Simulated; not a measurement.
# S, LDA: a self-consistent calculation at fixed positions

Program: an electronic-structure code (development build), plane waves with its own PAW datasets. The cell is a known structure type with other elements put in, at an estimated volume. It was generated, and needn't be a real material.

## Input

Lengths are in Å, energies in eV and positions fractional. Keys for the starting density, mixing and convergence are left out.

```yaml
crystal:
  lattice:
    - [0.0, 2.111791, 2.111791]
    - [2.111791, 0.0, 2.111791]
    - [2.111791, 2.111791, 0.0]
  atoms:
    - { symbol: S, position: [0.0, 0.0, 0.0] }
kpoints:
  mp_grid: { grid: [7, 7, 7], shift: [0.0, 0.0, 0.0] }
magnetization:
  spin_polarized: false
scf:
  occupations: { method: fermi_dirac }
  lower_state_search: "off"
hamiltonian:
  pseudopotentials: { kind: paw }
  xc: lda
basis:
  ecutwfc: 420
```

## Result

- Free energy: -868.3132 eV per cell, -868.3132 eV per atom (its zero depends on the PAW datasets)
- Energy extrapolated to zero smearing: -868.2903 eV per cell
- Valence electrons: 6
- k-points at the start of the run: 20
- Spin: not polarised

Electrons near each atom are the smooth valence density's integral over a sphere (radii in Å: S 1.32). The spheres may overlap, only waves up to 11 Å⁻¹ are summed, and the values aren't ionic charges.

| Atom | Electrons |
|---|---|
| S 1 | 4.81 |

Long-wave Fourier components of the smooth valence density, as its integral over the cell times exp(-iG·r), in electrons:

| h k l | d, Å | Re | Im |
|---|---|---|---|
| 0 0 1 | 2.438 | 1.56 | 0.00 |
| 0 1 0 | 2.438 | 1.56 | 0.00 |
| 1 0 0 | 2.438 | 1.56 | 0.00 |
| 1 1 1 | 2.438 | 1.56 | 0.00 |
| 0 1 1 | 2.112 | 0.97 | 0.00 |
| 1 0 1 | 2.112 | 0.97 | 0.00 |
| 1 1 0 | 2.112 | 0.97 | 0.00 |
| 0 1 -1 | 1.493 | 0.03 | 0.00 |
| 1 0 -1 | 1.493 | 0.03 | 0.00 |
| 1 1 2 | 1.493 | 0.03 | 0.00 |
| 1 -1 0 | 1.493 | 0.03 | 0.00 |
| 1 2 1 | 1.493 | 0.03 | 0.00 |
| 2 1 1 | 1.493 | 0.03 | 0.00 |
| 0 1 2 | 1.274 | -0.14 | 0.00 |

This state isn't known to be the ground state.
